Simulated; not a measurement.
# K2Nb2Se8Ag4, PBE: a self-consistent calculation at fixed positions

Program: an electronic-structure code (development build), plane waves with its own PAW datasets. The cell is strained, with displaced atoms. It was generated, and needn't be a real material.

## Input

Lengths are in Å, energies in eV and positions fractional. Keys for the starting density, mixing and convergence are left out.

```yaml
crystal:
  lattice:
    - [-7.636228, 0.039111, 0.003958]
    - [-0.002911, 0.008207, 5.641993]
    - [-0.049513, 9.427689, 2.834708]
  atoms:
    - { symbol: K, position: [0.751487, 0.464793, 0.356345] }
    - { symbol: K, position: [0.253343, 0.818205, 0.632848] }
    - { symbol: Nb, position: [0.745296, 0.990924, 0.779275] }
    - { symbol: Nb, position: [0.248593, 0.786286, 0.221768] }
    - { symbol: Se, position: [0.752019, 0.648188, 0.992969] }
    - { symbol: Se, position: [0.256494, 0.65037, 0.002845] }
    - { symbol: Ag, position: [0.746532, 0.46108, 0.778112] }
    - { symbol: Ag, position: [0.247766, 0.252301, 0.218016] }
    - { symbol: Se, position: [0.012909, 0.246006, 0.786284] }
    - { symbol: Se, position: [0.995609, 0.024591, 0.212834] }
    - { symbol: Se, position: [0.494292, 0.247206, 0.78285] }
    - { symbol: Se, position: [0.507705, 0.029457, 0.216437] }
    - { symbol: Ag, position: [0.00148, 0.918396, 0.992268] }
    - { symbol: Ag, position: [0.507936, 0.923464, 0.997552] }
    - { symbol: Se, position: [0.754145, 0.862105, 0.568197] }
    - { symbol: Se, position: [0.24535, 0.431167, 0.424222] }
kpoints:
  mp_grid: { grid: [3, 4, 2], shift: [0.5, 0.0, 0.5] }
magnetization:
  spin_polarized: false
scf:
  occupations: { method: fermi_dirac }
  lower_state_search: "off"
hamiltonian:
  pseudopotentials: { kind: paw }
  xc: pbe
basis:
  ecutwfc: 420
```

## Result

- Free energy: -86301.5588 eV per cell, -5393.8474 eV per atom (its zero depends on the PAW datasets)
- Energy extrapolated to zero smearing: -86301.5585 eV per cell
- Valence electrons: 248
- k-points at the start of the run: 12
- Spin: not polarised

Electrons near each atom are the smooth valence density's integral over a sphere (radii in Å: K 1.40, Nb 1.40, Se 1.40, Ag 1.40). The spheres may overlap, only waves up to 11 Å⁻¹ are summed, and the values aren't ionic charges.

| Atom | Electrons |
|---|---|
| K 1 | 7.80 |
| K 2 | 7.80 |
| Nb 3 | 11.69 |
| Nb 4 | 11.74 |
| Se 5 | 15.33 |
| Se 6 | 15.28 |
| Ag 7 | 18.55 |
| Ag 8 | 18.54 |
| Se 9 | 15.33 |
| Se 10 | 15.41 |
| Se 11 | 15.44 |
| Se 12 | 15.36 |
| Ag 13 | 18.57 |
| Ag 14 | 18.57 |
| Se 15 | 15.13 |
| Se 16 | 15.16 |

Long-wave Fourier components of the smooth valence density, as its integral over the cell times exp(-iG·r), in electrons:

| h k l | d, Å | Re | Im |
|---|---|---|---|
| 0 0 1 | 9.423 | 53.0 | 0.65 |
| 1 0 0 | 7.636 | -0.05 | 0.10 |
| 1 0 1 | 5.963 | -54.3 | -0.35 |
| 1 0 -1 | 5.903 | 53.2 | 0.94 |
| 0 1 1 | 5.409 | 29.4 | 5.11 |
| 0 1 0 | 5.401 | 29.5 | 5.38 |
| 0 0 2 | 4.712 | -23.3 | 2.54 |
| 1 1 1 | 4.422 | 12.3 | -3.97 |
| 1 -1 0 | 4.413 | 13.0 | 4.83 |
| 1 -1 -1 | 4.406 | -11.8 | -5.36 |
| 1 1 0 | 4.405 | -13.0 | 5.73 |
| 0 1 2 | 4.204 | 16.0 | 37.9 |
| 0 1 -1 | 4.192 | 16.1 | 34.9 |
| 1 0 2 | 4.028 | -9.13 | 1.86 |

This state isn't known to be the ground state.
